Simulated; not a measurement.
# Br2Cs2Se6Hg2, PBE: a self-consistent calculation at fixed positions

Program: an electronic-structure code (development build), plane waves with its own PAW datasets. The cell is a slab in vacuum. It was generated, and needn't be a real material.

## Input

Lengths are in Å, energies in eV and positions fractional. Keys for the starting density, mixing and convergence are left out.

```yaml
crystal:
  lattice:
    - [4.258027, 0.0, 0.0]
    - [0.0264, -11.241745, 0.0]
    - [0.0, 0.0, 16.577094]
  atoms:
    - { symbol: Br, position: [0.30465, 0.015464, 0.31296] }
    - { symbol: Br, position: [0.306133, 0.501167, 0.310436] }
    - { symbol: Cs, position: [0.814007, 0.739234, 0.087083] }
    - { symbol: Cs, position: [0.338205, 0.24926, 0.08385] }
    - { symbol: Se, position: [0.797407, 0.943901, 0.444452] }
    - { symbol: Se, position: [0.78427, 0.447993, 0.18685] }
    - { symbol: Se, position: [0.813648, 0.047077, 0.213567] }
    - { symbol: Se, position: [0.865594, 0.570088, 0.417842] }
    - { symbol: Se, position: [0.303293, 0.724415, 0.258032] }
    - { symbol: Se, position: [0.357459, 0.273907, 0.37127] }
    - { symbol: Hg, position: [0.807474, 0.745617, 0.369901] }
    - { symbol: Hg, position: [0.787719, 0.248091, 0.277139] }
kpoints:
  mp_grid: { grid: [4, 2, 1], shift: [0.0, 0.5, 0.0] }
magnetization:
  spin_polarized: false
scf:
  occupations: { method: fermi_dirac }
  lower_state_search: "off"
hamiltonian:
  pseudopotentials: { kind: paw }
  xc: pbe
basis:
  ecutwfc: 420
```

## Result

- Free energy: -77346.7227 eV per cell, -6445.5602 eV per atom (its zero depends on the PAW datasets)
- Energy extrapolated to zero smearing: -77346.6040 eV per cell
- Valence electrons: 168
- k-points at the start of the run: 4
- Spin: not polarised

Electrons near each atom are the smooth valence density's integral over a sphere (radii in Å: Br 1.40, Cs 1.40, Se 1.40, Hg 1.40). The spheres may overlap, only waves up to 11 Å⁻¹ are summed, and the values aren't ionic charges.

| Atom | Electrons |
|---|---|
| Br 1 | 5.89 |
| Br 2 | 5.91 |
| Cs 3 | 6.68 |
| Cs 4 | 6.69 |
| Se 5 | 14.72 |
| Se 6 | 14.86 |
| Se 7 | 14.91 |
| Se 8 | 15.21 |
| Se 9 | 14.89 |
| Se 10 | 14.92 |
| Hg 11 | 18.91 |
| Hg 12 | 18.73 |

Long-wave Fourier components of the smooth valence density, as its integral over the cell times exp(-iG·r), in electrons:

| h k l | d, Å | Re | Im |
|---|---|---|---|
| 0 0 1 | 16.577 | -38.1 | -126 |
| 0 1 0 | 11.242 | -5.00 | 1.79 |
| 0 1 1 | 9.304 | -7.27 | -7.80 |
| 0 1 -1 | 9.304 | 2.62 | -19.1 |
| 0 0 2 | 8.289 | -41.3 | 41.6 |
| 0 1 2 | 6.671 | -9.12 | 15.2 |
| 0 1 -2 | 6.671 | 15.4 | 17.3 |
| 0 2 0 | 5.621 | -20.4 | -4.57 |
| 0 0 3 | 5.526 | 13.7 | -9.61 |
| 0 2 1 | 5.323 | -6.42 | 19.1 |
| 0 2 -1 | 5.323 | 5.28 | -19.0 |
| 0 1 3 | 4.959 | 13.0 | 6.20 |
| 0 1 -3 | 4.959 | -21.6 | -6.50 |
| 0 2 2 | 4.652 | 15.7 | -11.1 |

This state isn't known to be the ground state.
